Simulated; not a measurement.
# TeNiP2O8, r2SCAN +U: a self-consistent calculation at fixed positions

Program: an electronic-structure code (development build), plane waves with its own PAW datasets. The cell is a known structure type with other elements put in, at an estimated volume. It was generated, and needn't be a real material.

## Input

Lengths are in Å, energies in eV and positions fractional. Keys for the starting density, mixing and convergence are left out.

```yaml
crystal:
  lattice:
    - [3.833416, 2.442203, 0.0]
    - [3.833416, -2.442203, 0.0]
    - [0.641092, 0.0, -7.396115]
  atoms:
    - { symbol: Te, position: [0.0, 0.0, 0.0] }
    - { symbol: Ni, position: [0.0, 0.0, 0.5] }
    - { symbol: P, position: [0.36962, 0.36962, 0.80495] }
    - { symbol: P, position: [0.63038, 0.63038, 0.19505] }
    - { symbol: O, position: [0.2314, 0.2314, 0.9527] }
    - { symbol: O, position: [0.7686, 0.7686, 0.0473] }
    - { symbol: O, position: [0.3175, 0.3175, 0.6172] }
    - { symbol: O, position: [0.6825, 0.6825, 0.3828] }
    - { symbol: O, position: [0.7288, 0.2294, 0.826] }
    - { symbol: O, position: [0.7706, 0.2712, 0.174] }
    - { symbol: O, position: [0.2712, 0.7706, 0.174] }
    - { symbol: O, position: [0.2294, 0.7288, 0.826] }
kpoints:
  mp_grid: { grid: [5, 5, 3], shift: [0.0, 0.0, 0.5] }
magnetization:
  spin_polarized: false
scf:
  occupations: { method: fermi_dirac }
  lower_state_search: "off"
hamiltonian:
  pseudopotentials: { kind: paw }
  xc: r2scan
  hubbard:
    projectors: all-electron-ortho-atomic
    sites: [{ species: Ni, l: d, u_eff: 5.5 }]
basis:
  ecutwfc: 500
```

## Result

- Free energy: -18894.7093 eV per cell, -1574.5591 eV per atom (its zero depends on the PAW datasets)
- Energy extrapolated to zero smearing: -18894.6272 eV per cell
- Valence electrons: 92
- k-points at the start of the run: 24
- Spin: not polarised

Electrons near each atom are the smooth valence density's integral over a sphere (radii in Å: Te 1.40, Ni 1.38, P 1.39, O 0.95). The spheres may overlap, only waves up to 11 Å⁻¹ are summed, and the values aren't ionic charges.

| Atom | Electrons |
|---|---|
| Te 1 | 16.96 |
| Ni 2 | 16.93 |
| P 3 | 11.00 |
| P 4 | 11.00 |
| O 5 | 6.26 |
| O 6 | 6.26 |
| O 7 | 5.90 |
| O 8 | 5.90 |
| O 9 | 6.18 |
| O 10 | 6.18 |
| O 11 | 6.18 |
| O 12 | 6.18 |

Eigenvalues of the Hubbard occupation matrices (for one spin):

- Ni 2 3d: 0.69 0.98 0.99 0.99 0.99

Long-wave Fourier components of the smooth valence density, as its integral over the cell times exp(-iG·r), in electrons:

| h k l | d, Å | Re | Im |
|---|---|---|---|
| 0 0 1 | 7.396 | 12.4 | 0.00 |
| 0 1 0 | 4.115 | 20.0 | 0.00 |
| 1 0 0 | 4.115 | 20.0 | 0.00 |
| 1 1 0 | 3.819 | 28.4 | 0.00 |
| 0 0 2 | 3.698 | 19.9 | 0.00 |
| 0 1 1 | 3.669 | 10.9 | 0.00 |
| 1 0 1 | 3.669 | 10.9 | 0.00 |
| 0 1 -1 | 3.527 | -13.0 | 0.00 |
| 1 0 -1 | 3.527 | -13.0 | 0.00 |
| 1 1 1 | 3.520 | -12.7 | 0.00 |
| 1 1 -1 | 3.280 | 11.7 | 0.00 |
| 0 1 2 | 2.817 | 22.1 | 0.00 |
| 1 0 2 | 2.817 | 22.1 | 0.00 |
| 1 1 2 | 2.779 | 7.37 | 0.00 |

This state isn't known to be the ground state.
